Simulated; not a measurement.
# Sr2Sn2H2Ga2Dy2Ir4, a composed functional: a self-consistent calculation at fixed positions

Program: an electronic-structure code (development build), plane waves with its own PAW datasets. The cell is a stack of two films. It was generated, and needn't be a real material.

## Input

Lengths are in Å, energies in eV and positions fractional. Keys for the starting density, mixing and convergence are left out.

```yaml
crystal:
  lattice:
    - [4.991663, 5.9e-05, 0.000234]
    - [-2.49578, 4.323009, -0.000358]
    - [0.000701, -0.000835, 14.959322]
  atoms:
    - { symbol: Sr, position: [0.137475, 0.565212, 0.227852] }
    - { symbol: Sr, position: [0.145481, 0.573706, 0.524105] }
    - { symbol: Sn, position: [0.440353, 0.21876, 0.068343] }
    - { symbol: Sn, position: [0.474203, 0.22628, 0.364114] }
    - { symbol: H, position: [0.803673, 0.898673, 0.213204] }
    - { symbol: H, position: [0.799539, 0.892637, 0.507966] }
    - { symbol: Ga, position: [0.810078, 0.897977, 0.111354] }
    - { symbol: Ga, position: [0.80496, 0.905029, 0.404258] }
    - { symbol: Dy, position: [0.914216, 0.231243, 0.680121] }
    - { symbol: Dy, position: [0.268143, 0.928573, 0.764099] }
    - { symbol: Ir, position: [0.745175, 0.923649, 0.900064] }
    - { symbol: Ir, position: [0.602867, 0.593823, 0.722659] }
    - { symbol: Ir, position: [0.749542, 0.41693, 0.893678] }
    - { symbol: Ir, position: [0.245503, 0.404585, 0.897322] }
kpoints:
  mp_grid: { grid: [4, 4, 2], shift: [0.0, 0.0, 0.5] }
magnetization:
  spin_polarized: false
scf:
  occupations: { method: gaussian, width: 0.028 }
  lower_state_search: standard
hamiltonian:
  pseudopotentials: { kind: paw }
  xc: { exchange: r2scan, correlation: pbe }
basis:
  ecutwfc: 500
```

## Result

- Free energy: -95806.9196 eV per cell, -6843.3514 eV per atom (its zero depends on the PAW datasets)
- Energy extrapolated to zero smearing: -95806.9123 eV per cell
- Valence electrons: 184
- k-points at the start of the run: 16
- Spin: not polarised

Electrons near each atom are the smooth valence density's integral over a sphere (radii in Å: Sr 1.40, Sn 1.40, H 0.66, Ga 1.40, Dy 1.40, Ir 1.40). The spheres may overlap, only waves up to 11 Å⁻¹ are summed, and the values aren't ionic charges.

| Atom | Electrons |
|---|---|
| Sr 1 | 7.96 |
| Sr 2 | 8.03 |
| Sn 3 | 12.09 |
| Sn 4 | 12.20 |
| H 5 | 0.72 |
| H 6 | 0.70 |
| Ga 7 | 12.09 |
| Ga 8 | 12.05 |
| Dy 9 | 17.99 |
| Dy 10 | 17.91 |
| Ir 11 | 16.14 |
| Ir 12 | 15.92 |
| Ir 13 | 16.19 |
| Ir 14 | 16.16 |

Long-wave Fourier components of the smooth valence density, as its integral over the cell times exp(-iG·r), in electrons:

| h k l | d, Å | Re | Im |
|---|---|---|---|
| 0 0 1 | 14.959 | 24.2 | 43.2 |
| 0 0 2 | 7.480 | -18.5 | 25.6 |
| 0 0 3 | 4.986 | 2.36 | -20.3 |
| 0 1 0 | 4.323 | 5.16 | -11.0 |
| 1 0 0 | 4.323 | -3.10 | 19.5 |
| 1 -1 0 | 4.323 | 14.4 | 9.10 |
| 0 1 -1 | 4.153 | -4.04 | 4.52 |
| 1 -1 1 | 4.153 | 2.66 | -8.73 |
| 1 0 1 | 4.153 | -10.6 | 8.12 |
| 1 0 -1 | 4.153 | -7.84 | 1.20 |
| 0 1 1 | 4.153 | 1.58 | -15.4 |
| 1 -1 -1 | 4.153 | 17.8 | 1.41 |
| 0 1 -2 | 3.743 | -2.68 | -3.75 |
| 1 -1 2 | 3.743 | 13.7 | 11.0 |

This state isn't known to be the ground state.
